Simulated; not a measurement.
# Eu, PBE: a self-consistent calculation at fixed positions

Program: an electronic-structure code (development build), plane waves with its own PAW datasets. The cell is a known structure type with other elements put in, at an estimated volume. It was generated, and needn't be a real material.

## Input

Lengths are in Å, energies in eV and positions fractional. Keys for the starting density, mixing and convergence are left out.

```yaml
crystal:
  lattice:
    - [0.0, 3.103248, 3.103248]
    - [3.103248, 0.0, 3.103248]
    - [3.103248, 3.103248, 0.0]
  atoms:
    - { symbol: Eu, position: [0.0, 0.0, 0.0] }
kpoints:
  mp_grid: { grid: [5, 5, 5], shift: [0.0, 0.0, 0.0] }
magnetization:
  spin_polarized: false
scf:
  occupations: { method: fermi_dirac, width: 0.0228 }
  lower_state_search: "off"
hamiltonian:
  pseudopotentials: { kind: paw }
  xc: pbe
basis:
  ecutwfc: 420
```

## Result

- Free energy: -8758.6600 eV per cell, -8758.6600 eV per atom (its zero depends on the PAW datasets)
- Energy extrapolated to zero smearing: -8758.6304 eV per cell
- Valence electrons: 17
- k-points at the start of the run: 10
- Spin: not polarised

Electrons near each atom are the smooth valence density's integral over a sphere (radii in Å: Eu 1.40). The spheres may overlap, only waves up to 11 Å⁻¹ are summed, and the values aren't ionic charges.

| Atom | Electrons |
|---|---|
| Eu 1 | 14.63 |

Long-wave Fourier components of the smooth valence density, as its integral over the cell times exp(-iG·r), in electrons:

| h k l | d, Å | Re | Im |
|---|---|---|---|
| 0 0 1 | 3.583 | 11.0 | 0.00 |
| 0 1 0 | 3.583 | 11.0 | 0.00 |
| 1 0 0 | 3.583 | 11.0 | 0.00 |
| 1 1 1 | 3.583 | 11.0 | 0.00 |
| 0 1 1 | 3.103 | 10.0 | 0.00 |
| 1 0 1 | 3.103 | 10.0 | 0.00 |
| 1 1 0 | 3.103 | 10.0 | 0.00 |
| 0 1 -1 | 2.194 | 6.95 | 0.00 |
| 1 0 -1 | 2.194 | 6.95 | 0.00 |
| 1 1 2 | 2.194 | 6.95 | 0.00 |
| 1 -1 0 | 2.194 | 6.95 | 0.00 |
| 1 2 1 | 2.194 | 6.95 | 0.00 |
| 2 1 1 | 2.194 | 6.95 | 0.00 |
| 0 1 2 | 1.871 | 5.40 | 0.00 |

A later search on this cell and these settings reached a state 151 meV per atom lower, so the state above isn't the ground state.
